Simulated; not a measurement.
# Pt5Sc, a composed functional: a self-consistent calculation at fixed positions

Program: an electronic-structure code (development build), plane waves with its own PAW datasets. The cell is a known structure type with other elements put in, then strained and with its atoms displaced. It was generated, and needn't be a real material.

## Input

Lengths are in Å, energies in eV and positions fractional. Keys for the starting density, mixing and convergence are left out.

```yaml
crystal:
  lattice:
    - [5.143016, 0.000668, -0.060536]
    - [-2.570929, 4.40458, 0.01161]
    - [-0.04941, -0.017584, 4.168725]
  atoms:
    - { symbol: Pt, position: [0.498325, 0.995628, 0.493987] }
    - { symbol: Pt, position: [0.500657, 0.503339, 0.493899] }
    - { symbol: Pt, position: [0.002432, 0.496091, 0.501344] }
    - { symbol: Sc, position: [0.000726, 0.015733, 0.995334] }
    - { symbol: Pt, position: [0.328188, 0.667865, 0.999513] }
    - { symbol: Pt, position: [0.66593, 0.324781, 0.001925] }
kpoints:
  mp_grid: { grid: [2, 2, 3], shift: [0, 0, 0] }
magnetization:
  spin_polarized: false
scf:
  occupations: { method: fermi_dirac }
hamiltonian:
  pseudopotentials: { kind: paw }
  xc:
    exchange: pbe
    correlation: pbe
    exx: { coeff: 0.19, omega: 0.28 }
basis:
  ecutwfc: 420
```

## Result

The hybrid ran on the mesh above. Its free energy and density were then corrected to a 4×4×4 mesh, by adding the change that a PBE run showed between the two meshes.

- Free energy: -64761.3494 eV per cell, -10793.5582 eV per atom (its zero depends on the PAW datasets)
- Valence electrons: 101
- k-points at the start of the run: 8
- Spin: not polarised

Electrons near each atom are the smooth valence density's integral over a sphere (radii in Å: Pt 1.40, Sc 1.40). The spheres may overlap, only waves up to 11 Å⁻¹ are summed, and the values aren't ionic charges.

| Atom | Electrons |
|---|---|
| Pt 1 | 17.60 |
| Pt 2 | 17.53 |
| Pt 3 | 17.57 |
| Sc 4 | 9.31 |
| Pt 5 | 17.52 |
| Pt 6 | 17.47 |

Long-wave Fourier components of the smooth valence density, as its integral over the cell times exp(-iG·r), in electrons:

| h k l | d, Å | Re | Im |
|---|---|---|---|
| 1 0 0 | 4.441 | -19.8 | -0.60 |
| 1 -1 0 | 4.441 | -21.2 | 1.89 |
| 0 1 0 | 4.405 | -19.4 | -0.79 |
| 0 0 1 | 4.168 | -5.73 | -0.82 |
| 1 0 -1 | 3.077 | 6.41 | -1.17 |
| 1 -1 -1 | 3.064 | 5.54 | -0.29 |
| 0 1 -1 | 3.040 | 6.92 | -1.28 |
| 1 -1 1 | 3.015 | 5.17 | -0.01 |
| 0 1 1 | 3.015 | 6.65 | -0.99 |
| 1 0 1 | 3.002 | 6.57 | 1.16 |
| 2 -1 0 | 2.571 | 14.3 | 1.07 |
| 1 1 0 | 2.550 | 14.2 | -0.45 |
| 1 -2 0 | 2.550 | 14.0 | -0.01 |
| 2 0 0 | 2.220 | 19.2 | -0.47 |

This state isn't known to be the ground state.
